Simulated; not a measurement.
# YSe, LDA: a self-consistent calculation at fixed positions

Program: an electronic-structure code (development build), plane waves with its own PAW datasets. The cell is a known structure type with other elements put in, then strained and with its atoms displaced. It was generated, and needn't be a real material.

## Input

Lengths are in Å, energies in eV and positions fractional. Keys for the starting density, mixing and convergence are left out.

```yaml
crystal:
  lattice:
    - [0.011723, 2.877689, 2.844746]
    - [2.886797, -0.010552, 2.867021]
    - [2.875205, 2.888372, 0.00104]
  atoms:
    - { symbol: "Y", position: [0.45096, 0.558297, 0.466872] }
    - { symbol: Se, position: [0.97663, 0.999743, 0.020885] }
kpoints:
  mp_grid: { grid: [6, 5, 5], shift: [0.5, 0.5, 0.0] }
magnetization:
  spin_polarized: false
scf:
  occupations: { method: fermi_dirac }
  lower_state_search: "off"
hamiltonian:
  pseudopotentials: { kind: paw }
  xc: lda
basis:
  ecutwfc: 420
```

## Result

- Free energy: -9132.4465 eV per cell, -4566.2232 eV per atom (its zero depends on the PAW datasets)
- Energy extrapolated to zero smearing: -9132.4290 eV per cell
- Valence electrons: 27
- k-points at the start of the run: 75
- Spin: not polarised

Electrons near each atom are the smooth valence density's integral over a sphere (radii in Å: Y 1.40, Se 1.40). The spheres may overlap, only waves up to 11 Å⁻¹ are summed, and the values aren't ionic charges.

| Atom | Electrons |
|---|---|
| Y 1 | 8.97 |
| Se 2 | 15.24 |

Long-wave Fourier components of the smooth valence density, as its integral over the cell times exp(-iG·r), in electrons:

| h k l | d, Å | Re | Im |
|---|---|---|---|
| 0 1 0 | 3.334 | 6.15 | 2.16 |
| 1 1 1 | 3.318 | 5.84 | -0.69 |
| 0 0 1 | 3.316 | 5.79 | -2.76 |
| 1 0 0 | 3.300 | 5.92 | -0.08 |
| 1 0 1 | 2.888 | 15.0 | 2.65 |
| 0 1 1 | 2.875 | 15.4 | -2.16 |
| 1 1 0 | 2.855 | 15.4 | 1.27 |
| 0 1 -1 | 2.038 | 10.3 | -0.53 |
| 1 1 2 | 2.038 | 10.6 | 0.11 |
| 1 -1 0 | 2.038 | 10.2 | 2.97 |
| 1 2 1 | 2.034 | 10.8 | -0.47 |
| 2 1 1 | 2.023 | 10.4 | 2.55 |
| 1 0 -1 | 2.018 | 10.4 | 2.45 |
| 1 -1 1 | 1.744 | 5.35 | -1.50 |

This state isn't known to be the ground state.
